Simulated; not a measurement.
# F6ZnTi, a composed functional: a self-consistent calculation at fixed positions

Program: an electronic-structure code (development build), plane waves with its own PAW datasets. The cell is a known structure type with other elements put in, at an estimated volume. It was generated, and needn't be a real material.

## Input

Lengths are in Å, energies in eV and positions fractional. Keys for the starting density, mixing and convergence are left out.

```yaml
crystal:
  lattice:
    - [5.142359, 0.0, 0.0]
    - [-2.57118, 4.453417, 0.0]
    - [-2.57118, 1.484472, 4.53794]
  atoms:
    - { symbol: F, position: [0.385, 0.96, 0.21] }
    - { symbol: F, position: [0.04, 0.215, 0.21] }
    - { symbol: F, position: [0.785, 0.615, 0.21] }
    - { symbol: F, position: [0.615, 0.04, 0.79] }
    - { symbol: F, position: [0.96, 0.785, 0.79] }
    - { symbol: F, position: [0.215, 0.385, 0.79] }
    - { symbol: Zn, position: [0.0, 0.0, 0.0] }
    - { symbol: Ti, position: [0.5, 0.5, 0.5] }
kpoints:
  mp_grid: { grid: [4, 4, 4], shift: [0.0, 0.0, 0.0] }
magnetization:
  spin_polarized: false
scf:
  occupations: { method: fermi_dirac, width: 0.0851 }
  lower_state_search: "off"
hamiltonian:
  pseudopotentials: { kind: paw }
  xc: { exchange: { rpbe: 0.39, slater: 0.61 }, correlation: lyp }
basis:
  ecutwfc: 420
```

## Result

- Free energy: -10487.9974 eV per cell, -1310.9997 eV per atom (its zero depends on the PAW datasets)
- Energy extrapolated to zero smearing: -10487.9789 eV per cell
- Valence electrons: 66
- k-points at the start of the run: 14
- Spin: not polarised

Electrons near each atom are the smooth valence density's integral over a sphere (radii in Å: F 0.96, Zn 1.40, Ti 1.40). The spheres may overlap, only waves up to 11 Å⁻¹ are summed, and the values aren't ionic charges.

| Atom | Electrons |
|---|---|
| F 1 | 6.65 |
| F 2 | 6.65 |
| F 3 | 6.65 |
| F 4 | 6.65 |
| F 5 | 6.65 |
| F 6 | 6.65 |
| Zn 7 | 13.60 |
| Ti 8 | 10.03 |

Long-wave Fourier components of the smooth valence density, as its integral over the cell times exp(-iG·r), in electrons:

| h k l | d, Å | Re | Im |
|---|---|---|---|
| 0 0 1 | 4.538 | 10.4 | 0.00 |
| 1 0 0 | 4.233 | 6.47 | 0.00 |
| 1 -1 -1 | 4.233 | 6.47 | 0.00 |
| 0 1 0 | 4.233 | 6.47 | 0.00 |
| 1 0 -1 | 3.727 | 17.6 | 0.00 |
| 1 -1 0 | 3.727 | 17.6 | 0.00 |
| 0 1 1 | 3.727 | 17.6 | 0.00 |
| 1 0 1 | 2.704 | 16.1 | 0.00 |
| 1 -1 -2 | 2.704 | 16.1 | 0.00 |
| 0 1 -1 | 2.704 | 16.1 | 0.00 |
| 0 1 2 | 2.323 | -2.30 | 0.00 |
| 1 0 -2 | 2.323 | -2.30 | 0.00 |
| 1 -1 1 | 2.323 | -2.30 | 0.00 |
| 0 0 2 | 2.269 | -10.9 | 0.00 |

This state isn't known to be the ground state.
